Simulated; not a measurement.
# Li5Sn, r2SCAN: a self-consistent calculation at fixed positions

Program: an electronic-structure code (development build), plane waves with its own PAW datasets. The cell is a known structure type with other elements put in, at an estimated volume. It was generated, and needn't be a real material.

## Input

Lengths are in Å, energies in eV and positions fractional. Keys for the starting density, mixing and convergence are left out.

```yaml
crystal:
  lattice:
    - [2.311771, 4.004104, 0.0]
    - [-2.311771, 4.004104, 0.0]
    - [-2.311771, 1.334698, 4.33813]
  atoms:
    - { symbol: Li, position: [0.6693, 0.6614, 0.0079] }
    - { symbol: Li, position: [0.3307, 0.3386, 0.9921] }
    - { symbol: Sn, position: [0.0, 0.0, 0.0] }
    - { symbol: Li, position: [0.5, 0.6736, 0.5001] }
    - { symbol: Li, position: [0.8264, 0.9999, 0.5001] }
    - { symbol: Li, position: [0.1737, 0.3263, 0.5001] }
kpoints:
  mp_grid: { grid: [5, 5, 4], shift: [0.0, 0.5, 0.5] }
magnetization:
  spin_polarized: false
scf:
  occupations: { method: gaussian, width: 0.17 }
  lower_state_search: "off"
hamiltonian:
  pseudopotentials: { kind: paw }
  xc: r2scan
basis:
  ecutwfc: 500
```

## Result

- Free energy: -7065.0471 eV per cell, -1177.5078 eV per atom (its zero depends on the PAW datasets)
- Energy extrapolated to zero smearing: -7065.0312 eV per cell
- Valence electrons: 29
- k-points at the start of the run: 50
- Spin: not polarised

Electrons near each atom are the smooth valence density's integral over a sphere (radii in Å: Li 1.40, Sn 1.40). The spheres may overlap, only waves up to 11 Å⁻¹ are summed, and the values aren't ionic charges.

| Atom | Electrons |
|---|---|
| Li 1 | 3.01 |
| Li 2 | 3.01 |
| Sn 3 | 12.55 |
| Li 4 | 2.93 |
| Li 5 | 2.93 |
| Li 6 | 2.93 |

Long-wave Fourier components of the smooth valence density, as its integral over the cell times exp(-iG·r), in electrons:

| h k l | d, Å | Re | Im |
|---|---|---|---|
| 0 0 1 | 4.338 | 8.41 | 0.00 |
| 1 0 0 | 3.827 | 7.63 | 0.00 |
| 0 1 1 | 3.827 | 7.62 | 0.00 |
| 1 1 0 | 3.827 | 7.63 | 0.00 |
| 1 0 -1 | 3.410 | 7.20 | 0.00 |
| 0 1 0 | 3.410 | 7.19 | 0.00 |
| 1 1 1 | 3.410 | 7.20 | 0.00 |
| 1 0 1 | 2.525 | 5.43 | 0.00 |
| 1 1 -1 | 2.525 | 5.43 | 0.00 |
| 0 1 2 | 2.525 | 5.43 | 0.00 |
| 1 2 1 | 2.312 | 6.90 | -4.11 |
| 1 -1 -1 | 2.312 | 6.90 | -4.11 |
| 2 1 0 | 2.312 | 6.89 | 4.11 |
| 0 1 -1 | 2.182 | 3.81 | 0.00 |

This state isn't known to be the ground state.
